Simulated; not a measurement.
# Cl2O4H4Nd2, RPBE +U: a self-consistent calculation at fixed positions

Program: an electronic-structure code (development build), plane waves with its own PAW datasets. The cell matches entry 1529703 of the Crystallography Open Database, at 1.029 times its volume per atom.

## Input

Lengths are in Å, energies in eV and positions fractional. Keys for the starting density, mixing and convergence are left out.

```yaml
crystal:
  lattice:
    - [6.27324776, 0.0, 0.0]
    - [0.0, 3.91358576, 0.0]
    - [-2.71092551, 0.0, 6.33116398]
  atoms:
    - { symbol: Cl, position: [0.2446, 0.75, 0.4419] }
    - { symbol: Cl, position: [0.7554, 0.25, 0.5581] }
    - { symbol: O, position: [0.5653, 0.75, 0.1642] }
    - { symbol: O, position: [0.4347, 0.25, 0.8358] }
    - { symbol: H, position: [0.698, 0.75, 0.294] }
    - { symbol: H, position: [0.302, 0.25, 0.706] }
    - { symbol: Nd, position: [0.3102, 0.25, 0.1344] }
    - { symbol: Nd, position: [0.6898, 0.75, 0.8656] }
    - { symbol: O, position: [0.1044, 0.75, 0.916] }
    - { symbol: O, position: [0.8956, 0.25, 0.084] }
    - { symbol: H, position: [0.126, 0.75, 0.772] }
    - { symbol: H, position: [0.874, 0.25, 0.228] }
kpoints:
  mp_grid: { grid: [3, 5, 3], shift: [0.5, 0.0, 0.0] }
magnetization:
  spin_polarized: false
scf:
  occupations: { method: fermi_dirac }
hamiltonian:
  pseudopotentials: { kind: paw }
  xc: rpbe
  hubbard:
    projectors: all-electron-ortho-atomic
    sites: [{ species: Nd, l: f, u: 7.75, j: 0.66 }]
basis:
  ecutwfc: 420
```

## Result

- Free energy: -19193.0287 eV per cell, -1599.4191 eV per atom (its zero depends on the PAW datasets)
- Energy extrapolated to zero smearing: -19192.8989 eV per cell
- Valence electrons: 70
- k-points at the start of the run: 23 (the crystal's symmetry wasn't imposed)
- Spin: not polarised

Electrons near each atom are the smooth valence density's integral over a sphere (radii in Å: Cl 1.28, O 0.95, H 0.66, Nd 1.40). The spheres may overlap, only waves up to 11 Å⁻¹ are summed, and the values aren't ionic charges.

| Atom | Electrons |
|---|---|
| Cl 1 | 6.26 |
| Cl 2 | 6.26 |
| O 3 | 5.89 |
| O 4 | 5.89 |
| H 5 | 1.10 |
| H 6 | 1.10 |
| Nd 7 | 11.36 |
| Nd 8 | 11.36 |
| O 9 | 5.79 |
| O 10 | 5.79 |
| H 11 | 0.86 |
| H 12 | 0.86 |

Eigenvalues of the Hubbard occupation matrices (for one spin):

- Nd 7 4f: 0.01 0.01 0.01 0.01 0.01 0.54 0.99
- Nd 8 4f: 0.01 0.01 0.01 0.01 0.01 0.54 0.99

Long-wave Fourier components of the smooth valence density, as its integral over the cell times exp(-iG·r), in electrons:

| h k l | d, Å | Re | Im |
|---|---|---|---|
| 0 0 1 | 6.331 | 19.2 | 0.00 |
| 1 0 0 | 5.767 | -8.47 | 0.00 |
| 1 0 -1 | 5.467 | 6.19 | 0.00 |
| 1 0 1 | 3.614 | -7.65 | 0.00 |
| 1 0 -2 | 3.396 | 8.39 | 0.00 |
| 0 1 1 | 3.329 | -4.62 | 0.00 |
| 0 1 -1 | 3.329 | 4.62 | 0.00 |
| 1 1 0 | 3.238 | -3.62 | 0.00 |
| 1 -1 0 | 3.238 | 3.62 | 0.00 |
| 1 1 -1 | 3.182 | -4.03 | 0.00 |
| 1 -1 -1 | 3.182 | 4.03 | 0.00 |
| 0 0 2 | 3.166 | 2.33 | 0.00 |
| 2 0 0 | 2.883 | -8.11 | 0.00 |
| 2 0 -2 | 2.734 | -15.0 | 0.00 |

This state isn't known to be the ground state.
